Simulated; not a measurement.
# ReBr6K2, a composed functional: a self-consistent calculation at fixed positions

Program: an electronic-structure code (development build), plane waves with its own PAW datasets. The cell is strained, with displaced atoms. It was generated, and needn't be a real material. It carries a charge of -1 e.

## Input

Lengths are in Å, energies in eV and positions fractional. Keys for the starting density, mixing and convergence are left out.

```yaml
crystal:
  lattice:
    - [0.03465, 5.281835, 5.22598]
    - [5.227534, 0.056117, 5.204513]
    - [5.271375, 5.30421, 0.012276]
  atoms:
    - { symbol: Re, position: [0.02572, 0.969805, 0.019249] }
    - { symbol: Br, position: [0.746293, 0.244403, 0.237004] }
    - { symbol: Br, position: [0.241338, 0.779079, 0.230984] }
    - { symbol: Br, position: [0.232348, 0.791009, 0.749457] }
    - { symbol: Br, position: [0.788727, 0.245002, 0.739208] }
    - { symbol: Br, position: [0.222667, 0.230384, 0.789242] }
    - { symbol: Br, position: [0.742926, 0.781687, 0.251369] }
    - { symbol: K, position: [0.211853, 0.23401, 0.264575] }
    - { symbol: K, position: [0.733211, 0.768769, 0.691669] }
kpoints:
  mp_grid: { grid: [3, 3, 3], shift: [0.0, 0.0, 0.5] }
magnetization:
  spin_polarized: false
scf:
  occupations: { method: fermi_dirac, width: 0.1462 }
  lower_state_search: "off"
hamiltonian:
  pseudopotentials: { kind: paw }
  xc: { exchange: rpbe, correlation: pbe }
total_charge: -1
basis:
  ecutwfc: 420
```

## Result

- Free energy: -30704.2876 eV per cell, -3411.5875 eV per atom (its zero depends on the PAW datasets)
- Energy extrapolated to zero smearing: -30704.0403 eV per cell
- Valence electrons: 76
- k-points at the start of the run: 14
- Spin: not polarised

Electrons near each atom are the smooth valence density's integral over a sphere (radii in Å: Re 1.40, Br 1.40, K 1.40). The spheres may overlap, only waves up to 11 Å⁻¹ are summed, and the values aren't ionic charges.

| Atom | Electrons |
|---|---|
| Re 1 | 13.95 |
| Br 2 | 6.17 |
| Br 3 | 6.38 |
| Br 4 | 6.28 |
| Br 5 | 6.15 |
| Br 6 | 6.27 |
| Br 7 | 6.22 |
| K 8 | 7.81 |
| K 9 | 7.81 |

Long-wave Fourier components of the smooth valence density, as the integral over the cell of the density times exp(-iG·r), in electrons:

| h k l | d, Å | Re | Im |
|---|---|---|---|
| 1 1 1 | 6.084 | 17.0 | -1.02 |
| 0 0 1 | 6.066 | 11.3 | -2.07 |
| 1 0 0 | 6.032 | 16.4 | -1.78 |
| 0 1 0 | 5.999 | 18.7 | 1.89 |
| 1 0 1 | 5.264 | 9.11 | -6.73 |
| 0 1 1 | 5.232 | 8.81 | -1.81 |
| 1 1 0 | 5.209 | 9.03 | -4.92 |
| 1 1 2 | 3.739 | 11.9 | 0.80 |
| 2 1 1 | 3.715 | 12.4 | 4.34 |
| 1 0 -1 | 3.695 | 13.3 | -3.49 |
| 0 1 -1 | 3.691 | 12.7 | 0.92 |
| 1 2 1 | 3.688 | 13.7 | 4.80 |
| 1 -1 0 | 3.683 | 13.2 | -1.44 |
| 2 1 2 | 3.188 | 5.96 | -4.38 |

This state isn't known to be the ground state.
